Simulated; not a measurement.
# Hf2Nd2, PBE +U: a self-consistent calculation at fixed positions

Program: an electronic-structure code (development build), plane waves with its own PAW datasets. The cell is a known structure type with other elements put in, at an estimated volume. It was generated, and needn't be a real material.

## Input

Lengths are in Å, energies in eV and positions fractional. Keys for the starting density, mixing and convergence are left out.

```yaml
crystal:
  lattice:
    - [0.0, 3.02320066, 3.02320066]
    - [3.02320066, 0.0, 3.02320066]
    - [6.04640132, 6.04640132, 0.0]
  atoms:
    - { symbol: Hf, position: [0.5, 0.5, 0.25] }
    - { symbol: Hf, position: [0.5, 0.5, 0.75] }
    - { symbol: Nd, position: [0.0, 0.0, 0.0], spin: 3.0 }
    - { symbol: Nd, position: [0.0, 0.0, 0.5], spin: -3.0 }
kpoints:
  mp_grid: { grid: [5, 5, 3], shift: [0.0, 0.0, 0.5] }
magnetization:
  spin_polarized: true
scf:
  occupations: { method: fermi_dirac }
hamiltonian:
  pseudopotentials: { kind: paw }
  xc: pbe
  hubbard:
    projectors: all-electron-ortho-atomic
    sites: [{ species: Nd, l: f, u_eff: 3.37 }]
basis:
  ecutwfc: 420
```

## Result

- Free energy: -46099.2027 eV per cell, -11524.8007 eV per atom (its zero depends on the PAW datasets)
- Energy extrapolated to zero smearing: -46099.0926 eV per cell
- Valence electrons: 80
- k-points at the start of the run: 24
- Spin: collinear
- Total spin moment of the cell: about 0.0 μB

Electrons near each atom are the smooth valence density's integral over a sphere (radii in Å: Hf 1.40, Nd 1.40). The spheres may overlap, only waves up to 11 Å⁻¹ are summed, and the values aren't ionic charges. The spin moments are the program's own, from other spheres that don't overlap.

| Atom | Electrons | Spin moment, μB |
|---|---|---|
| Hf 1 | 24.02 | 0.00 |
| Hf 2 | 24.02 | 0.00 |
| Nd 3 | 11.79 | 3.23 |
| Nd 4 | 11.79 | -3.23 |

Long-wave Fourier components of the smooth valence density, as its integral over the cell times exp(-iG·r), in electrons:

| h k l | d, Å | Re | Im |
|---|---|---|---|
| 0 0 2 | 3.491 | -22.4 | 0.00 |
| 0 1 0 | 3.491 | -22.4 | 0.00 |
| 1 0 0 | 3.491 | -22.4 | 0.00 |
| 1 1 2 | 3.491 | -22.4 | 0.00 |
| 0 1 2 | 3.023 | 47.9 | 0.00 |
| 1 0 2 | 3.023 | 47.9 | 0.00 |
| 1 1 0 | 3.023 | 47.9 | 0.00 |
| 0 1 -2 | 2.138 | 33.5 | 0.00 |
| 1 0 -2 | 2.138 | 33.5 | 0.00 |
| 1 1 4 | 2.138 | 33.6 | 0.00 |
| 1 2 2 | 2.138 | 33.5 | 0.00 |
| 1 -1 0 | 2.138 | 33.6 | 0.00 |
| 2 1 2 | 2.138 | 33.5 | 0.00 |
| 1 1 -2 | 1.823 | -16.9 | 0.00 |

This state isn't known to be the ground state. An open f shell has many self-consistent states, and a run often ends in a higher one.
